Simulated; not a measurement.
# Sr2Cu2F8, r2SCAN: a self-consistent calculation at fixed positions

Program: an electronic-structure code (development build), plane waves with its own PAW datasets. The cell is a known structure type with other elements put in, then strained and with its atoms displaced. It was generated, and needn't be a real material.

## Input

Lengths are in Å, energies in eV and positions fractional. Keys for the starting density, mixing and convergence are left out.

```yaml
crystal:
  lattice:
    - [0.048313, 5.790291, -0.060668]
    - [5.336963, 0.048313, 0.044266]
    - [2.650158, 2.977522, -5.397368]
  atoms:
    - { symbol: Sr, position: [0.244936, 0.247813, 0.498645] }
    - { symbol: Sr, position: [0.745352, 0.735866, 0.509323] }
    - { symbol: Cu, position: [0.503782, 0.993021, 0.000629] }
    - { symbol: Cu, position: [0.992587, 0.509365, 0.997218] }
    - { symbol: F, position: [0.805469, 0.303962, 0.743635] }
    - { symbol: F, position: [0.301657, 0.454501, 0.745544] }
    - { symbol: F, position: [0.458657, 0.950868, 0.745667] }
    - { symbol: F, position: [0.949788, 0.802731, 0.746487] }
    - { symbol: F, position: [0.702113, 0.554137, 0.248039] }
    - { symbol: F, position: [0.192, 0.690422, 0.260522] }
    - { symbol: F, position: [0.041499, 0.190693, 0.25832] }
    - { symbol: F, position: [0.550152, 0.053058, 0.251384] }
kpoints:
  mp_grid: { grid: [4, 4, 4], shift: [0.0, 0.0, 0.0] }
magnetization:
  spin_polarized: false
scf:
  occupations: { method: tetrahedron }
  lower_state_search: "off"
hamiltonian:
  pseudopotentials: { kind: paw }
  xc: r2scan
basis:
  ecutwfc: 500
```

## Result

- Free energy: -26862.4594 eV per cell, -2238.5383 eV per atom (its zero depends on the PAW datasets)
- Valence electrons: 114
- k-points at the start of the run: 36
- Spin: not polarised

Electrons near each atom are the smooth valence density's integral over a sphere (radii in Å: Sr 1.40, Cu 1.40, F 0.96). The spheres may overlap, only waves up to 11 Å⁻¹ are summed, and the values aren't ionic charges.

| Atom | Electrons |
|---|---|
| Sr 1 | 8.10 |
| Sr 2 | 8.12 |
| Cu 3 | 18.58 |
| Cu 4 | 18.79 |
| F 5 | 6.75 |
| F 6 | 6.74 |
| F 7 | 6.74 |
| F 8 | 6.75 |
| F 9 | 6.75 |
| F 10 | 6.74 |
| F 11 | 6.72 |
| F 12 | 6.74 |

Long-wave Fourier components of the smooth valence density, as the integral over the cell of the density times exp(-iG·r), in electrons:

| h k l | d, Å | Re | Im |
|---|---|---|---|
| 0 0 1 | 5.388 | 17.7 | 0.59 |
| 1 0 1 | 5.146 | -0.81 | 1.56 |
| 1 0 0 | 5.054 | 0.55 | 1.95 |
| 0 1 0 | 4.813 | -0.56 | 1.86 |
| 0 1 1 | 4.751 | -0.11 | 1.30 |
| 1 1 1 | 3.958 | -29.4 | 0.05 |
| 1 -1 0 | 3.889 | -29.5 | -0.35 |
| 1 -1 1 | 3.194 | -39.4 | -0.72 |
| 1 1 2 | 3.194 | -39.5 | -1.02 |
| 1 1 0 | 3.186 | -39.5 | -0.30 |
| 1 -1 -1 | 3.115 | -38.0 | -0.66 |
| 1 0 2 | 3.082 | 1.27 | 1.73 |
| 1 0 -1 | 3.023 | -0.24 | 1.51 |
| 0 1 -1 | 3.003 | 0.78 | 1.99 |

This state isn't known to be the ground state.
